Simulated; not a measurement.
# Eu2Mg2Sb2, a composed functional: a self-consistent calculation at fixed positions

Program: an electronic-structure code (development build), plane waves with its own PAW datasets. The cell is a known structure type with other elements put in, at an estimated volume. It was generated, and needn't be a real material.

## Input

Lengths are in Å, energies in eV and positions fractional. Keys for the starting density, mixing and convergence are left out.

```yaml
crystal:
  lattice:
    - [4.474786, 0.0, 0.0]
    - [-2.237393, 3.875283, 0.0]
    - [0.0, 0.0, 10.349175]
  atoms:
    - { symbol: Eu, position: [0.0, 0.0, 0.0] }
    - { symbol: Eu, position: [0.0, 0.0, 0.5] }
    - { symbol: Mg, position: [0.3333, 0.6667, 0.75] }
    - { symbol: Mg, position: [0.6666, 0.3333, 0.25] }
    - { symbol: Sb, position: [0.3333, 0.6667, 0.25] }
    - { symbol: Sb, position: [0.6666, 0.3333, 0.75] }
kpoints:
  mp_grid: { grid: [5, 5, 2], shift: [0.0, 0.0, 0.5] }
magnetization:
  spin_polarized: false
scf:
  occupations: { method: fermi_dirac, width: 0.0884 }
  lower_state_search: "off"
hamiltonian:
  pseudopotentials: { kind: paw }
  xc:
    exchange: { pbe: { weight: 1.0, kappa: 0.915, mu: 0.2013 } }
    correlation: { pbe: { weight: 1.0, beta: 0.0807 } }
basis:
  ecutwfc: 420
```

## Result

- Free energy: -34242.8588 eV per cell, -5707.1431 eV per atom (its zero depends on the PAW datasets)
- Energy extrapolated to zero smearing: -34242.0392 eV per cell
- Valence electrons: 84
- k-points at the start of the run: 9
- Spin: not polarised

Electrons near each atom are the smooth valence density's integral over a sphere (radii in Å: Eu 1.40, Mg 1.40, Sb 1.40). The spheres may overlap, only waves up to 11 Å⁻¹ are summed, and the values aren't ionic charges.

| Atom | Electrons |
|---|---|
| Eu 1 | 14.65 |
| Eu 2 | 14.65 |
| Mg 3 | 9.21 |
| Mg 4 | 9.21 |
| Sb 5 | 13.29 |
| Sb 6 | 13.29 |

Long-wave Fourier components of the smooth valence density, as its integral over the cell times exp(-iG·r), in electrons:

| h k l | d, Å | Re | Im |
|---|---|---|---|
| 0 0 2 | 5.175 | -14.8 | 0.00 |
| 0 1 0 | 3.875 | 4.62 | 0.00 |
| 1 0 0 | 3.875 | 4.61 | -0.01 |
| 1 -1 0 | 3.875 | 4.61 | -0.01 |
| 0 1 1 | 3.629 | 4.51 | 0.00 |
| 0 1 -1 | 3.629 | -4.51 | 0.00 |
| 1 0 1 | 3.629 | -4.51 | 0.00 |
| 1 0 -1 | 3.629 | 4.51 | 0.00 |
| 1 -1 1 | 3.629 | 4.51 | 0.00 |
| 1 -1 -1 | 3.629 | -4.51 | 0.00 |
| 0 1 2 | 3.102 | 36.1 | 0.00 |
| 0 1 -2 | 3.102 | 36.1 | 0.00 |
| 1 0 2 | 3.102 | 36.1 | 0.01 |
| 1 0 -2 | 3.102 | 36.1 | 0.01 |

This state isn't known to be the ground state.
